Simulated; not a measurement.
# Cu2Hg4Ti2, r2SCAN: a self-consistent calculation at fixed positions

Program: an electronic-structure code (development build), plane waves with its own PAW datasets. The cell is disordered. It was generated, and needn't be a real material.

## Input

Lengths are in Å, energies in eV and positions fractional. Keys for the starting density, mixing and convergence are left out.

```yaml
crystal:
  lattice:
    - [4.540425, -0.1353, -0.454276]
    - [-0.02441, 5.185861, 0.064794]
    - [-1.11955, 1.470935, 5.273262]
  atoms:
    - { symbol: Cu, position: [0.238557, 0.154211, 0.722686] }
    - { symbol: Cu, position: [0.819138, 0.197206, 0.887145] }
    - { symbol: Hg, position: [0.541253, 0.492107, 0.012946] }
    - { symbol: Hg, position: [0.650698, 0.178859, 0.441565] }
    - { symbol: Hg, position: [0.093497, 0.358333, 0.259197] }
    - { symbol: Hg, position: [0.473972, 0.556894, 0.552708] }
    - { symbol: Ti, position: [0.990128, 0.700288, 0.811374] }
    - { symbol: Ti, position: [0.822018, 0.803722, 0.282576] }
kpoints:
  mp_grid: { grid: [4, 4, 4], shift: [0.0, 0.0, 0.0] }
magnetization:
  spin_polarized: false
scf:
  occupations: { method: fermi_dirac, width: 0.1049 }
  lower_state_search: "off"
hamiltonian:
  pseudopotentials: { kind: paw }
  xc: r2scan
basis:
  ecutwfc: 500
```

## Result

- Free energy: -73571.6388 eV per cell, -9196.4549 eV per atom (its zero depends on the PAW datasets)
- Energy extrapolated to zero smearing: -73571.5384 eV per cell
- Valence electrons: 142
- k-points at the start of the run: 36
- Spin: not polarised

Electrons near each atom are the smooth valence density's integral over a sphere (radii in Å: Cu 1.40, Hg 1.40, Ti 1.40). The spheres may overlap, only waves up to 11 Å⁻¹ are summed, and the values aren't ionic charges.

| Atom | Electrons |
|---|---|
| Cu 1 | 18.95 |
| Cu 2 | 19.31 |
| Hg 3 | 19.49 |
| Hg 4 | 19.39 |
| Hg 5 | 19.47 |
| Hg 6 | 19.48 |
| Ti 7 | 11.20 |
| Ti 8 | 11.09 |

Long-wave Fourier components of the smooth valence density, as its integral over the cell times exp(-iG·r), in electrons:

| h k l | d, Å | Re | Im |
|---|---|---|---|
| 0 0 1 | 5.118 | -3.95 | 9.02 |
| 0 1 0 | 4.978 | -19.8 | -34.5 |
| 1 0 0 | 4.348 | -5.39 | 12.9 |
| 0 1 1 | 4.200 | -1.54 | 10.8 |
| 1 0 -1 | 3.958 | 3.81 | 10.7 |
| 1 -1 -1 | 3.388 | -15.7 | -7.63 |
| 1 1 0 | 3.362 | 14.9 | 4.30 |
| 1 -1 0 | 3.194 | 17.6 | 7.85 |
| 0 1 -1 | 3.156 | -11.1 | -10.9 |
| 1 0 1 | 2.907 | 21.3 | 5.35 |
| 1 1 -1 | 2.872 | -0.71 | -21.1 |
| 1 1 1 | 2.752 | 17.7 | 4.66 |
| 0 1 2 | 2.588 | -3.40 | 14.0 |
| 1 0 -2 | 2.572 | -14.3 | 7.06 |

This state isn't known to be the ground state.
